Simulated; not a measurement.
# CsZn4As3, PBE with spin-orbit coupling: a self-consistent calculation at fixed positions

Program: an electronic-structure code (development build), plane waves with its own PAW datasets. The cell matches entry 4326066 of the Crystallography Open Database, at 1.005 times its volume per atom.

## Input

Lengths are in Å, energies in eV and positions fractional. Keys for the starting density, mixing and convergence are left out.

```yaml
crystal:
  lattice:
    - [4.185389, 0.0, 0.0]
    - [0.0, 4.185389, 0.0]
    - [0.0, 0.0, 10.587414]
  atoms:
    - { symbol: Cs, position: [0.0, 0.0, 0.5] }
    - { symbol: Zn, position: [0.0, 0.5, 0.15487] }
    - { symbol: Zn, position: [0.5, 0.0, 0.15487] }
    - { symbol: Zn, position: [0.0, 0.5, 0.84513] }
    - { symbol: Zn, position: [0.5, 0.0, 0.84513] }
    - { symbol: As, position: [0.5, 0.5, 0.28373] }
    - { symbol: As, position: [0.5, 0.5, 0.71627] }
    - { symbol: As, position: [0.0, 0.0, 0.0] }
kpoints:
  mp_grid: { grid: [4, 4, 2], shift: [0.0, 0.0, 0.5] }
magnetization:
  noncollinear: true
  spin_orbit: true
scf:
  occupations: { method: methfessel_paxton, width: 0.0855 }
hamiltonian:
  pseudopotentials: { kind: paw_fr }
  xc: pbe
basis:
  ecutwfc: 420
```

## Result

- Free energy: -33522.4279 eV per cell, -4190.3035 eV per atom (its zero depends on the PAW datasets)
- Energy extrapolated to zero smearing: -33522.4284 eV per cell
- Valence electrons: 102
- k-points at the start of the run: 6
- Spin: spinor wavefunctions, with every site's spin moment under 0.01 μB

Electrons near each atom are the smooth valence density's integral over a sphere (radii in Å: Cs 1.40, Zn 1.40, As 1.40). The spheres may overlap, only waves up to 11 Å⁻¹ are summed, and the values aren't ionic charges.

| Atom | Electrons |
|---|---|
| Cs 1 | 6.75 |
| Zn 2 | 11.30 |
| Zn 3 | 11.30 |
| Zn 4 | 11.30 |
| Zn 5 | 11.30 |
| As 6 | 14.22 |
| As 7 | 14.22 |
| As 8 | 14.26 |

Long-wave Fourier components of the smooth valence density, as its integral over the cell times exp(-iG·r), in electrons:

| h k l | d, Å | Re | Im |
|---|---|---|---|
| 0 0 1 | 10.587 | 26.3 | 0.00 |
| 0 0 2 | 5.294 | -20.1 | 0.00 |
| 0 1 0 | 4.185 | -7.29 | 0.00 |
| 1 0 0 | 4.185 | -7.29 | 0.00 |
| 0 1 1 | 3.892 | 12.1 | 0.00 |
| 0 1 -1 | 3.892 | 12.1 | 0.00 |
| 1 0 1 | 3.892 | 12.1 | 0.00 |
| 1 0 -1 | 3.892 | 12.1 | 0.00 |
| 0 0 3 | 3.529 | -15.2 | 0.00 |
| 0 1 2 | 3.283 | 33.7 | 0.00 |
| 0 1 -2 | 3.283 | 33.7 | 0.00 |
| 1 0 2 | 3.283 | 33.7 | 0.00 |
| 1 0 -2 | 3.283 | 33.7 | 0.00 |
| 1 1 0 | 2.959 | -0.46 | 0.00 |

This state isn't known to be the ground state.
